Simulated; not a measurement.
# Li2Br4Rb2, a composed functional: a self-consistent calculation at fixed positions

Program: an electronic-structure code (development build), plane waves with its own PAW datasets. The cell is strained, with displaced atoms. It was generated, and needn't be a real material.

## Input

Lengths are in Å, energies in eV and positions fractional. Keys for the starting density, mixing and convergence are left out.

```yaml
crystal:
  lattice:
    - [0.006749, 4.383879, -0.007594]
    - [7.381817, -2.180247, 0.014321]
    - [-0.010654, 0.01332, -7.532351]
  atoms:
    - { symbol: Li, position: [0.118754, 0.205212, 0.242833] }
    - { symbol: Li, position: [0.897745, 0.809185, 0.760506] }
    - { symbol: Br, position: [0.991318, 0.008429, 0.998973] }
    - { symbol: Br, position: [0.003169, 0.993493, 0.521016] }
    - { symbol: Br, position: [0.344471, 0.601053, 0.74034] }
    - { symbol: Br, position: [0.718437, 0.401717, 0.255188] }
    - { symbol: Rb, position: [0.64296, 0.243603, 0.753005] }
    - { symbol: Rb, position: [0.3679, 0.754711, 0.259796] }
kpoints:
  mp_grid: { grid: [3, 1, 1], shift: [0, 0, 0] }
magnetization:
  spin_polarized: false
scf:
  occupations: { method: methfessel_paxton, width: 0.0288 }
hamiltonian:
  pseudopotentials: { kind: paw }
  xc: { exchange: pbesol, correlation: pbesol, exx: { coeff: 0.157 } }
basis:
  ecutwfc: 420
```

## Result

The hybrid ran on the mesh above. Its free energy and density were then corrected to a 4×3×3 mesh, by adding the change that a PBEsol run showed between the two meshes.

- Free energy: -17858.8552 eV per cell, -2232.3569 eV per atom (its zero depends on the PAW datasets)
- Valence electrons: 52
- k-points at the start of the run: 2
- Spin: not polarised

Electrons near each atom are the smooth valence density's integral over a sphere (radii in Å: Li 1.40, Br 1.40, Rb 1.40). The spheres may overlap, only waves up to 11 Å⁻¹ are summed, and the values aren't ionic charges.

| Atom | Electrons |
|---|---|
| Li 1 | 2.73 |
| Li 2 | 3.00 |
| Br 3 | 6.18 |
| Br 4 | 6.17 |
| Br 5 | 6.10 |
| Br 6 | 6.10 |
| Rb 7 | 7.46 |
| Rb 8 | 7.45 |

Long-wave Fourier components of the smooth valence density, as its integral over the cell times exp(-iG·r), in electrons:

| h k l | d, Å | Re | Im |
|---|---|---|---|
| 0 0 1 | 7.532 | -0.59 | 0.90 |
| 0 1 0 | 7.385 | 4.47 | -0.05 |
| 0 1 -1 | 5.281 | -1.99 | -2.18 |
| 0 1 1 | 5.266 | 3.03 | -0.03 |
| 1 0 0 | 4.206 | 1.38 | 0.97 |
| 1 -1 0 | 4.199 | 1.62 | 0.94 |
| 0 0 2 | 3.766 | -14.6 | -0.33 |
| 0 2 0 | 3.693 | -3.11 | 0.05 |
| 1 0 1 | 3.676 | -2.75 | 0.18 |
| 1 -1 1 | 3.674 | 1.41 | 2.01 |
| 1 0 -1 | 3.668 | 3.77 | 1.20 |
| 1 -1 -1 | 3.661 | -0.56 | -1.48 |
| 0 1 -2 | 3.359 | 11.3 | 0.68 |
| 0 1 2 | 3.351 | 10.5 | -0.66 |

This state isn't known to be the ground state.
